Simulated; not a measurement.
# TiNa3F6, a composed functional: a self-consistent calculation at fixed positions

Program: an electronic-structure code (development build), plane waves with its own PAW datasets. The cell is a known structure type with other elements put in, at an estimated volume. It was generated, and needn't be a real material.

## Input

Lengths are in Å, energies in eV and positions fractional. Keys for the starting density, mixing and convergence are left out.

```yaml
crystal:
  lattice:
    - [0.0, 5.65987671, 0.0]
    - [2.83260379, -2.82993836, 4.00224799]
    - [2.83260379, 2.82993836, -4.00224799]
  atoms:
    - { symbol: Ti, position: [0.0, 0.0, 0.0] }
    - { symbol: Na, position: [0.5, 0.5, 0.5] }
    - { symbol: Na, position: [0.7515, 0.2515, 0.7485] }
    - { symbol: Na, position: [0.2485, 0.7485, 0.2515] }
    - { symbol: F, position: [0.2192, 0.2192, 0.7808] }
    - { symbol: F, position: [0.7808, 0.7808, 0.2192] }
    - { symbol: F, position: [0.2166, 0.2335, 0.2335] }
    - { symbol: F, position: [0.7834, 0.7665, 0.7665] }
    - { symbol: F, position: [0.7834, 0.2335, 0.2335] }
    - { symbol: F, position: [0.2166, 0.7665, 0.7665] }
kpoints:
  mp_grid: { grid: [4, 4, 4], shift: [0.0, 0.0, 0.0] }
magnetization:
  spin_polarized: false
scf:
  occupations: { method: fermi_dirac, width: 0.1001 }
  lower_state_search: "off"
hamiltonian:
  pseudopotentials: { kind: paw }
  xc: { exchange: r2scan, correlation: pbe }
basis:
  ecutwfc: 500
```

## Result

- Free energy: -11840.8252 eV per cell, -1184.0825 eV per atom (its zero depends on the PAW datasets)
- Energy extrapolated to zero smearing: -11840.7175 eV per cell
- Valence electrons: 81
- k-points at the start of the run: 18
- Spin: not polarised

Electrons near each atom are the smooth valence density's integral over a sphere (radii in Å: Ti 1.40, Na 1.40, F 0.96). The spheres may overlap, only waves up to 11 Å⁻¹ are summed, and the values aren't ionic charges.

| Atom | Electrons |
|---|---|
| Ti 1 | 13.94 |
| Na 2 | 8.58 |
| Na 3 | 8.12 |
| Na 4 | 8.12 |
| F 5 | 6.86 |
| F 6 | 6.86 |
| F 7 | 6.84 |
| F 8 | 6.84 |
| F 9 | 6.84 |
| F 10 | 6.84 |

Long-wave Fourier components of the smooth valence density, as its integral over the cell times exp(-iG·r), in electrons:

| h k l | d, Å | Re | Im |
|---|---|---|---|
| 0 0 1 | 4.624 | 6.54 | 0.00 |
| 0 1 0 | 4.624 | 6.54 | 0.00 |
| 1 -1 1 | 4.621 | 9.55 | 0.00 |
| 1 0 0 | 4.621 | 9.55 | 0.00 |
| 1 0 1 | 4.004 | 14.4 | 0.00 |
| 1 -1 0 | 4.004 | 14.4 | 0.00 |
| 0 1 -1 | 4.002 | 14.8 | 0.00 |
| 0 1 1 | 2.833 | 16.1 | 0.00 |
| 1 -1 2 | 2.831 | 16.9 | 0.00 |
| 1 0 -1 | 2.831 | 16.9 | 0.00 |
| 1 1 0 | 2.831 | 16.9 | 0.00 |
| 1 -2 1 | 2.831 | 16.9 | 0.00 |
| 2 -1 1 | 2.830 | 17.5 | 0.00 |
| 1 0 2 | 2.415 | -1.98 | 0.00 |

This state isn't known to be the ground state.
